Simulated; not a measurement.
# TePd2Sn2, PBE: a self-consistent calculation at fixed positions

Program: an electronic-structure code (development build), plane waves with its own PAW datasets. The cell is a known structure type with other elements put in, at an estimated volume. It was generated, and needn't be a real material.

## Input

Lengths are in Å, energies in eV and positions fractional. Keys for the starting density, mixing and convergence are left out.

```yaml
crystal:
  lattice:
    - [0.0, 4.539576, 0.0]
    - [4.539576, 0.0, 0.0]
    - [2.269788, 2.269788, -5.605306]
  atoms:
    - { symbol: Te, position: [0.0, 0.0, 0.0] }
    - { symbol: Pd, position: [0.75, 0.25, 0.5] }
    - { symbol: Pd, position: [0.25, 0.75, 0.5] }
    - { symbol: Sn, position: [0.3814, 0.3814, 0.2372] }
    - { symbol: Sn, position: [0.6186, 0.6186, 0.7628] }
kpoints:
  mp_grid: { grid: [4, 4, 3], shift: [0.5, 0.5, 0.0] }
magnetization:
  spin_polarized: false
scf:
  occupations: { method: fermi_dirac }
  lower_state_search: "off"
hamiltonian:
  pseudopotentials: { kind: paw }
  xc: pbe
basis:
  ecutwfc: 420
```

## Result

- Free energy: -32974.7350 eV per cell, -6594.9470 eV per atom (its zero depends on the PAW datasets)
- Energy extrapolated to zero smearing: -32974.7023 eV per cell
- Valence electrons: 80
- k-points at the start of the run: 16
- Spin: not polarised

Electrons near each atom are the smooth valence density's integral over a sphere (radii in Å: Te 1.40, Pd 1.40, Sn 1.40). The spheres may overlap, only waves up to 11 Å⁻¹ are summed, and the values aren't ionic charges.

| Atom | Electrons |
|---|---|
| Te 1 | 13.94 |
| Pd 2 | 17.24 |
| Pd 3 | 17.24 |
| Sn 4 | 12.32 |
| Sn 5 | 12.32 |

Long-wave Fourier components of the smooth valence density, as its integral over the cell times exp(-iG·r), in electrons:

| h k l | d, Å | Re | Im |
|---|---|---|---|
| 0 0 1 | 5.605 | -16.2 | 0.00 |
| 0 1 0 | 4.208 | -3.21 | 0.00 |
| 0 1 1 | 4.208 | -3.21 | 0.00 |
| 1 0 0 | 4.208 | -3.21 | 0.00 |
| 1 0 1 | 4.208 | -3.21 | 0.00 |
| 1 1 1 | 3.210 | 2.54 | 0.00 |
| 1 -1 0 | 3.210 | 2.56 | 0.00 |
| 0 1 2 | 2.885 | 18.7 | 0.00 |
| 0 1 -1 | 2.885 | 18.7 | 0.00 |
| 1 0 2 | 2.885 | 18.7 | 0.00 |
| 1 0 -1 | 2.885 | 18.7 | 0.00 |
| 0 0 2 | 2.803 | 15.8 | 0.00 |
| 1 1 0 | 2.785 | 31.8 | 0.00 |
| 1 1 2 | 2.785 | 31.9 | 0.00 |

This state isn't known to be the ground state.
